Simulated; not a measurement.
# F16Ge4Si12Ta6, r2SCAN: a self-consistent calculation at fixed positions

Program: an electronic-structure code (development build), plane waves with its own PAW datasets. The cell is a stack of two films. It was generated, and needn't be a real material.

## Input

Lengths are in Å, energies in eV and positions fractional. Keys for the starting density, mixing and convergence are left out.

```yaml
crystal:
  lattice:
    - [4.816371, -0.032594, -0.006943]
    - [-1.978308, -4.189264, -0.010647]
    - [-0.042196, 0.091006, 28.791643]
  atoms:
    - { symbol: F, position: [0.953895, 0.084604, 0.072995] }
    - { symbol: F, position: [0.457524, 0.575445, 0.211168] }
    - { symbol: F, position: [0.963517, 0.084272, 0.350837] }
    - { symbol: F, position: [0.466071, 0.576646, 0.4906] }
    - { symbol: F, position: [0.773235, 0.549841, 0.024724] }
    - { symbol: F, position: [0.276322, 0.053141, 0.165083] }
    - { symbol: F, position: [0.808792, 0.583492, 0.299659] }
    - { symbol: F, position: [0.284864, 0.05895, 0.44201] }
    - { symbol: F, position: [0.458029, 0.587029, 0.115665] }
    - { symbol: F, position: [0.958786, 0.083166, 0.252485] }
    - { symbol: F, position: [0.470072, 0.579141, 0.393232] }
    - { symbol: F, position: [0.945399, 0.075903, 0.530618] }
    - { symbol: F, position: [0.413584, 0.889463, 0.026165] }
    - { symbol: F, position: [0.922453, 0.386811, 0.166044] }
    - { symbol: F, position: [0.42652, 0.904735, 0.301221] }
    - { symbol: F, position: [0.9228, 0.39942, 0.442373] }
    - { symbol: Ge, position: [0.764177, 0.901879, 0.023461] }
    - { symbol: Ge, position: [0.269856, 0.398079, 0.163703] }
    - { symbol: Ge, position: [0.78461, 0.900083, 0.304136] }
    - { symbol: Ge, position: [0.276667, 0.391592, 0.442457] }
    - { symbol: Si, position: [0.562648, 0.108276, 0.672209] }
    - { symbol: Si, position: [0.55928, 0.105567, 0.885753] }
    - { symbol: Si, position: [0.407189, 0.762536, 0.743219] }
    - { symbol: Si, position: [0.401872, 0.767035, 0.958028] }
    - { symbol: Si, position: [0.069584, 0.604524, 0.598562] }
    - { symbol: Si, position: [0.080789, 0.637769, 0.812305] }
    - { symbol: Si, position: [0.892256, 0.781564, 0.669322] }
    - { symbol: Si, position: [0.899676, 0.774928, 0.883917] }
    - { symbol: Si, position: [0.066386, 0.111579, 0.743201] }
    - { symbol: Si, position: [0.074988, 0.106453, 0.959898] }
    - { symbol: Si, position: [0.397377, 0.259199, 0.594696] }
    - { symbol: Si, position: [0.408066, 0.277845, 0.817089] }
    - { symbol: Ta, position: [0.259144, 0.440434, 0.669109] }
    - { symbol: Ta, position: [0.245635, 0.443408, 0.886887] }
    - { symbol: Ta, position: [0.734045, 0.44572, 0.741928] }
    - { symbol: Ta, position: [0.722351, 0.429676, 0.957714] }
    - { symbol: Ta, position: [0.730229, 0.947676, 0.596199] }
    - { symbol: Ta, position: [0.731074, 0.936048, 0.816707] }
kpoints:
  mp_grid: { grid: [4, 4, 1], shift: [0.0, 0.0, 0.0] }
magnetization:
  spin_polarized: false
scf:
  occupations: { method: cold, width: 0.0224 }
  lower_state_search: "off"
hamiltonian:
  pseudopotentials: { kind: paw }
  xc: r2scan
basis:
  ecutwfc: 500
```

## Result

- Free energy: -97502.5869 eV per cell, -2565.8575 eV per atom (its zero depends on the PAW datasets)
- Energy extrapolated to zero smearing: -97502.5866 eV per cell
- Valence electrons: 294
- k-points at the start of the run: 10
- Spin: not polarised

Electrons near each atom are the smooth valence density's integral over a sphere (radii in Å: F 0.96, Ge 1.40, Si 1.40, Ta 1.40). The spheres may overlap, only waves up to 11 Å⁻¹ are summed, and the values aren't ionic charges.

| Atom | Electrons |
|---|---|
| F 1 | 6.78 |
| F 2 | 6.83 |
| F 3 | 6.84 |
| F 4 | 6.80 |
| F 5 | 6.94 |
| F 6 | 6.86 |
| F 7 | 6.95 |
| F 8 | 6.91 |
| F 9 | 6.80 |
| F 10 | 6.76 |
| F 11 | 6.77 |
| F 12 | 6.68 |
| F 13 | 6.87 |
| F 14 | 6.82 |
| F 15 | 6.75 |
| F 16 | 6.76 |
| Ge 17 | 15.56 |
| Ge 18 | 16.37 |
| Ge 19 | 16.46 |
| Ge 20 | 16.12 |
| Si 21 | 3.87 |
| Si 22 | 4.01 |
| Si 23 | 3.83 |
| Si 24 | 3.83 |
| Si 25 | 3.46 |
| Si 26 | 3.84 |
| Si 27 | 3.81 |
| Si 28 | 3.91 |
| Si 29 | 3.71 |
| Si 30 | 3.70 |
| Si 31 | 3.42 |
| Si 32 | 3.91 |
| Ta 33 | 11.61 |
| Ta 34 | 11.65 |
| Ta 35 | 11.61 |
| Ta 36 | 11.56 |
| Ta 37 | 11.28 |
| Ta 38 | 11.72 |

Long-wave Fourier components of the smooth valence density, as its integral over the cell times exp(-iG·r), in electrons:

| h k l | d, Å | Re | Im |
|---|---|---|---|
| 0 0 1 | 28.791 | 12.3 | -6.23 |
| 0 0 2 | 14.396 | -0.46 | 5.84 |
| 0 0 3 | 9.597 | 8.45 | -6.24 |
| 0 0 4 | 7.198 | 5.57 | 11.3 |
| 0 0 5 | 5.758 | 8.43 | -11.6 |
| 0 0 6 | 4.798 | 21.9 | 21.4 |
| 1 0 0 | 4.369 | -4.17 | 14.4 |
| 1 0 -1 | 4.323 | 7.22 | 19.6 |
| 1 0 1 | 4.316 | -14.3 | 12.0 |
| 0 1 0 | 4.202 | -11.4 | -5.66 |
| 1 0 -2 | 4.187 | 4.80 | -1.84 |
| 1 0 2 | 4.175 | -11.8 | -0.87 |
| 0 1 -1 | 4.162 | -3.40 | 16.0 |
| 0 1 1 | 4.155 | 0.64 | 2.38 |

This state isn't known to be the ground state.
